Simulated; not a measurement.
# Tl2F2In2Sb2, a composed functional: a self-consistent calculation at fixed positions

Program: an electronic-structure code (development build), plane waves with its own PAW datasets. The cell is disordered. It was generated, and needn't be a real material.

## Input

Lengths are in Å, energies in eV and positions fractional. Keys for the starting density, mixing and convergence are left out.

```yaml
crystal:
  lattice:
    - [5.803877, 1.298759, 0.041854]
    - [-0.735622, 5.310339, 0.477499]
    - [-0.466139, 0.717523, 7.136822]
  atoms:
    - { symbol: Tl, position: [0.858091, 0.834964, 0.963352] }
    - { symbol: Tl, position: [0.627463, 0.570839, 0.363327] }
    - { symbol: F, position: [0.312675, 0.82008, 0.93782] }
    - { symbol: F, position: [0.150252, 0.18903, 0.875005] }
    - { symbol: In, position: [0.153612, 0.341651, 0.239055] }
    - { symbol: In, position: [0.478076, 0.022312, 0.603319] }
    - { symbol: Sb, position: [0.096596, 0.614537, 0.610285] }
    - { symbol: Sb, position: [0.541214, 0.376535, 0.922012] }
kpoints:
  mp_grid: { grid: [3, 4, 3], shift: [0.5, 0.5, 0.5] }
magnetization:
  spin_polarized: false
scf:
  occupations: { method: fermi_dirac }
  lower_state_search: "off"
hamiltonian:
  pseudopotentials: { kind: paw }
  xc: { exchange: { pbe: 0.74, rpw86: 0.26 }, correlation: pbe }
basis:
  ecutwfc: 420
```

## Result

- Free energy: -48765.0819 eV per cell, -6095.6352 eV per atom (its zero depends on the PAW datasets)
- Energy extrapolated to zero smearing: -48765.0155 eV per cell
- Valence electrons: 96
- k-points at the start of the run: 18
- Spin: not polarised

Electrons near each atom are the smooth valence density's integral over a sphere (radii in Å: Tl 1.40, F 0.96, In 1.40, Sb 1.40). The spheres may overlap, only waves up to 11 Å⁻¹ are summed, and the values aren't ionic charges.

| Atom | Electrons |
|---|---|
| Tl 1 | 11.18 |
| Tl 2 | 11.20 |
| F 3 | 6.61 |
| F 4 | 6.60 |
| In 5 | 11.27 |
| In 6 | 11.27 |
| Sb 7 | 12.86 |
| Sb 8 | 12.82 |

Long-wave Fourier components of the smooth valence density, as its integral over the cell times exp(-iG·r), in electrons:

| h k l | d, Å | Re | Im |
|---|---|---|---|
| 0 0 1 | 7.040 | 7.79 | 11.6 |
| 1 0 0 | 5.919 | -5.84 | -9.96 |
| 0 1 0 | 5.256 | -12.1 | 2.35 |
| 0 1 1 | 4.682 | 0.57 | 6.43 |
| 1 0 -1 | 4.651 | -3.17 | 4.55 |
| 1 0 1 | 4.419 | 6.45 | -0.76 |
| 1 1 0 | 4.122 | -11.3 | 5.76 |
| 0 1 -1 | 3.860 | 10.2 | -16.7 |
| 1 -1 0 | 3.764 | 5.86 | -7.29 |
| 1 1 1 | 3.759 | 1.56 | 4.59 |
| 1 -1 -1 | 3.591 | 9.10 | 11.5 |
| 0 0 2 | 3.520 | 11.5 | 10.6 |
| 1 1 -1 | 3.384 | 22.9 | -1.31 |
| 0 1 2 | 3.238 | 12.7 | 6.02 |

This state isn't known to be the ground state.
